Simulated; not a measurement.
# Rb3F6Tl, PBE: a self-consistent calculation at fixed positions

Program: an electronic-structure code (development build), plane waves with its own PAW datasets. The cell is strained, with displaced atoms. It was generated, and needn't be a real material.

## Input

Lengths are in Å, energies in eV and positions fractional. Keys for the starting density, mixing and convergence are left out.

```yaml
crystal:
  lattice:
    - [-0.149221, 6.397313, 0.046718]
    - [6.580313, -0.149221, -0.030141]
    - [3.23731, 3.090314, -4.633375]
  atoms:
    - { symbol: Rb, position: [0.503126, 0.497197, 0.003849] }
    - { symbol: F, position: [0.208909, 0.211917, 0.576393] }
    - { symbol: F, position: [0.791533, 0.795017, 0.415266] }
    - { symbol: Rb, position: [0.738208, 0.24521, 0.498016] }
    - { symbol: Rb, position: [0.254067, 0.746738, 0.503576] }
    - { symbol: F, position: [0.010214, 0.287727, 0.992852] }
    - { symbol: F, position: [0.294909, 0.991601, 0.996611] }
    - { symbol: F, position: [0.996037, 0.712694, 0.007361] }
    - { symbol: F, position: [0.703123, 0.991113, 0.007537] }
    - { symbol: Tl, position: [0.000592, 0.002654, 0.99128] }
kpoints:
  mp_grid: { grid: [4, 4, 4], shift: [0.5, 0.5, 0.0] }
magnetization:
  spin_polarized: false
scf:
  occupations: { method: fermi_dirac }
  lower_state_search: "off"
hamiltonian:
  pseudopotentials: { kind: paw }
  xc: pbe
basis:
  ecutwfc: 420
```

## Result

- Free energy: -26097.6914 eV per cell, -2609.7691 eV per atom (its zero depends on the PAW datasets)
- Energy extrapolated to zero smearing: -26097.6914 eV per cell
- Valence electrons: 82
- k-points at the start of the run: 32
- Spin: not polarised

Electrons near each atom are the smooth valence density's integral over a sphere (radii in Å: Rb 1.40, F 0.96, Tl 1.40). The spheres may overlap, only waves up to 11 Å⁻¹ are summed, and the values aren't ionic charges.

| Atom | Electrons |
|---|---|
| Rb 1 | 7.46 |
| F 2 | 6.79 |
| F 3 | 6.77 |
| Rb 4 | 7.49 |
| Rb 5 | 7.49 |
| F 6 | 6.82 |
| F 7 | 6.81 |
| F 8 | 6.83 |
| F 9 | 6.84 |
| Tl 10 | 12.98 |

Long-wave Fourier components of the smooth valence density, as its integral over the cell times exp(-iG·r), in electrons:

| h k l | d, Å | Re | Im |
|---|---|---|---|
| 0 1 1 | 5.388 | 17.2 | 0.98 |
| 0 1 0 | 5.343 | 17.1 | 0.39 |
| 1 0 0 | 5.300 | 15.7 | -0.21 |
| 1 0 1 | 5.230 | 17.5 | 0.62 |
| 1 -1 0 | 4.692 | 10.1 | 0.39 |
| 0 0 1 | 4.641 | 17.8 | -0.05 |
| 1 1 1 | 4.481 | 9.79 | -0.45 |
| 1 -1 -1 | 3.328 | 6.06 | -0.13 |
| 0 2 1 | 3.287 | 34.3 | 1.58 |
| 1 -1 1 | 3.272 | 5.54 | -0.08 |
| 1 1 0 | 3.230 | 4.53 | 0.39 |
| 1 1 2 | 3.217 | 6.05 | 0.45 |
| 2 0 1 | 3.196 | 34.1 | 0.28 |
| 1 -2 -1 | 2.849 | -8.35 | 0.47 |

This state isn't known to be the ground state.
